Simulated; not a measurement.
# Co2Cl6Cs2, PBE: a self-consistent calculation at fixed positions

Program: an electronic-structure code (development build), plane waves with its own PAW datasets. The cell is a known structure type with other elements put in, at an estimated volume. It was generated, and needn't be a real material.

## Input

Lengths are in Å, energies in eV and positions fractional. Keys for the starting density, mixing and convergence are left out.

```yaml
crystal:
  lattice:
    - [0.0, 5.02779028, 5.02779028]
    - [5.02779028, 0.0, 5.02779028]
    - [5.02779028, 5.02779028, 0.0]
  atoms:
    - { symbol: Co, position: [0.0, 0.0, 0.0], spin: 3.0 }
    - { symbol: Co, position: [0.5, 0.5, 0.5], spin: 3.0 }
    - { symbol: Cl, position: [0.75, 0.25, 0.25] }
    - { symbol: Cl, position: [0.25, 0.75, 0.75] }
    - { symbol: Cl, position: [0.25, 0.75, 0.25] }
    - { symbol: Cl, position: [0.75, 0.25, 0.75] }
    - { symbol: Cl, position: [0.25, 0.25, 0.75] }
    - { symbol: Cl, position: [0.75, 0.75, 0.25] }
    - { symbol: Cs, position: [0.25, 0.25, 0.25] }
    - { symbol: Cs, position: [0.75, 0.75, 0.75] }
kpoints:
  mp_grid: { grid: [3, 3, 3], shift: [0.0, 0.0, 0.0] }
magnetization:
  spin_polarized: true
scf:
  occupations: { method: fermi_dirac, width: 0.0982 }
hamiltonian:
  pseudopotentials: { kind: paw }
  xc: pbe
basis:
  ecutwfc: 420
```

## Result

- Free energy: -28082.0062 eV per cell, -2808.2006 eV per atom (its zero depends on the PAW datasets)
- Energy extrapolated to zero smearing: -28081.9652 eV per cell
- Valence electrons: 94
- k-points at the start of the run: 14 (the crystal's symmetry wasn't imposed)
- Spin: collinear
- Total spin moment of the cell: about 0.0 μB

Electrons near each atom are the smooth valence density's integral over a sphere (radii in Å: Co 1.39, Cl 1.28, Cs 1.40). The spheres may overlap, only waves up to 11 Å⁻¹ are summed, and the values aren't ionic charges. The spin moments are the program's own, from other spheres that don't overlap.

| Atom | Electrons | Spin moment, μB |
|---|---|---|
| Co 1 | 15.96 | -2.42 |
| Co 2 | 15.97 | 2.42 |
| Cl 3 | 6.22 | 0.00 |
| Cl 4 | 6.22 | 0.00 |
| Cl 5 | 6.22 | 0.00 |
| Cl 6 | 6.22 | 0.00 |
| Cl 7 | 6.22 | 0.00 |
| Cl 8 | 6.22 | 0.00 |
| Cs 9 | 6.69 | 0.00 |
| Cs 10 | 6.69 | 0.00 |

Long-wave Fourier components of the smooth valence density, as the integral over the cell of the density times exp(-iG·r), in electrons:

| h k l | d, Å | Re | Im |
|---|---|---|---|
| 0 1 1 | 5.028 | 29.0 | 0.00 |
| 1 0 1 | 5.028 | 29.0 | 0.00 |
| 1 1 0 | 5.028 | 29.0 | 0.00 |
| 1 -1 0 | 3.555 | 26.0 | 0.00 |
| 1 2 1 | 3.555 | 26.0 | 0.00 |
| 2 1 1 | 3.555 | 26.0 | 0.00 |
| 0 1 -1 | 3.555 | 26.0 | 0.00 |
| 1 0 -1 | 3.555 | 26.0 | 0.00 |
| 1 1 2 | 3.555 | 26.1 | 0.00 |
| 2 2 1 | 3.032 | 0.04 | 0.00 |
| 0 1 2 | 3.032 | -0.02 | 0.00 |
| 1 0 2 | 3.032 | -0.02 | 0.00 |
| 1 1 -1 | 3.032 | -0.04 | 0.00 |
| 1 2 2 | 3.032 | 0.02 | 0.00 |

This state isn't known to be the ground state.
